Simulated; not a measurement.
# Bi2P2O8, PBE: a self-consistent calculation at fixed positions

Program: an electronic-structure code (development build), plane waves with its own PAW datasets. The cell is strained, with displaced atoms. It was generated, and needn't be a real material.

## Input

Lengths are in Å, energies in eV and positions fractional. Keys for the starting density, mixing and convergence are left out.

```yaml
crystal:
  lattice:
    - [4.786634, 0.087461, -0.02207]
    - [0.126999, 7.011081, -0.050966]
    - [-0.524184, -0.042921, 4.647938]
  atoms:
    - { symbol: Bi, position: [0.157805, 0.250351, 0.162463] }
    - { symbol: Bi, position: [0.852152, 0.75067, 0.83696] }
    - { symbol: P, position: [0.378553, 0.760109, 0.31137] }
    - { symbol: P, position: [0.620873, 0.252691, 0.687176] }
    - { symbol: O, position: [0.678317, 0.741855, 0.21668] }
    - { symbol: O, position: [0.314311, 0.258622, 0.778254] }
    - { symbol: O, position: [0.60883, 0.250644, 0.367364] }
    - { symbol: O, position: [0.401662, 0.748766, 0.629303] }
    - { symbol: O, position: [0.205148, 0.575412, 0.171415] }
    - { symbol: O, position: [0.808065, 0.080938, 0.821296] }
    - { symbol: O, position: [0.78647, 0.415832, 0.822656] }
    - { symbol: O, position: [0.204536, 0.92838, 0.171742] }
kpoints:
  mp_grid: { grid: [4, 3, 4], shift: [0.5, 0.5, 0.5] }
magnetization:
  spin_polarized: false
scf:
  occupations: { method: fermi_dirac }
  lower_state_search: "off"
hamiltonian:
  pseudopotentials: { kind: paw }
  xc: pbe
basis:
  ecutwfc: 420
```

## Result

- Free energy: -30846.0234 eV per cell, -2570.5019 eV per atom (its zero depends on the PAW datasets)
- Energy extrapolated to zero smearing: -30846.0234 eV per cell
- Valence electrons: 88
- k-points at the start of the run: 24
- Spin: not polarised

Electrons near each atom are the smooth valence density's integral over a sphere (radii in Å: Bi 1.40, P 1.39, O 0.95). The spheres may overlap, only waves up to 11 Å⁻¹ are summed, and the values aren't ionic charges.

| Atom | Electrons |
|---|---|
| Bi 1 | 12.78 |
| Bi 2 | 12.71 |
| P 3 | 9.59 |
| P 4 | 9.94 |
| O 5 | 5.94 |
| O 6 | 5.93 |
| O 7 | 5.95 |
| O 8 | 5.96 |
| O 9 | 5.82 |
| O 10 | 5.89 |
| O 11 | 5.95 |
| O 12 | 5.93 |

Long-wave Fourier components of the smooth valence density, as its integral over the cell times exp(-iG·r), in electrons:

| h k l | d, Å | Re | Im |
|---|---|---|---|
| 0 1 0 | 7.007 | -0.40 | -0.62 |
| 1 0 0 | 4.752 | 1.47 | -0.26 |
| 0 0 1 | 4.645 | 13.6 | 0.17 |
| 1 1 0 | 3.997 | -5.73 | -0.33 |
| 0 1 -1 | 3.897 | 1.07 | 0.14 |
| 1 -1 0 | 3.871 | 7.27 | -0.08 |
| 0 1 1 | 3.846 | -1.26 | -0.10 |
| 1 0 -1 | 3.533 | 32.5 | -1.24 |
| 0 2 0 | 3.503 | -30.6 | 0.38 |
| 1 1 -1 | 3.202 | -2.20 | -0.77 |
| 1 0 1 | 3.144 | -4.55 | 0.08 |
| 1 -1 -1 | 3.110 | 3.68 | -0.49 |
| 1 1 1 | 2.883 | -14.4 | 1.08 |
| 1 2 0 | 2.868 | 7.13 | -1.27 |

This state isn't known to be the ground state.
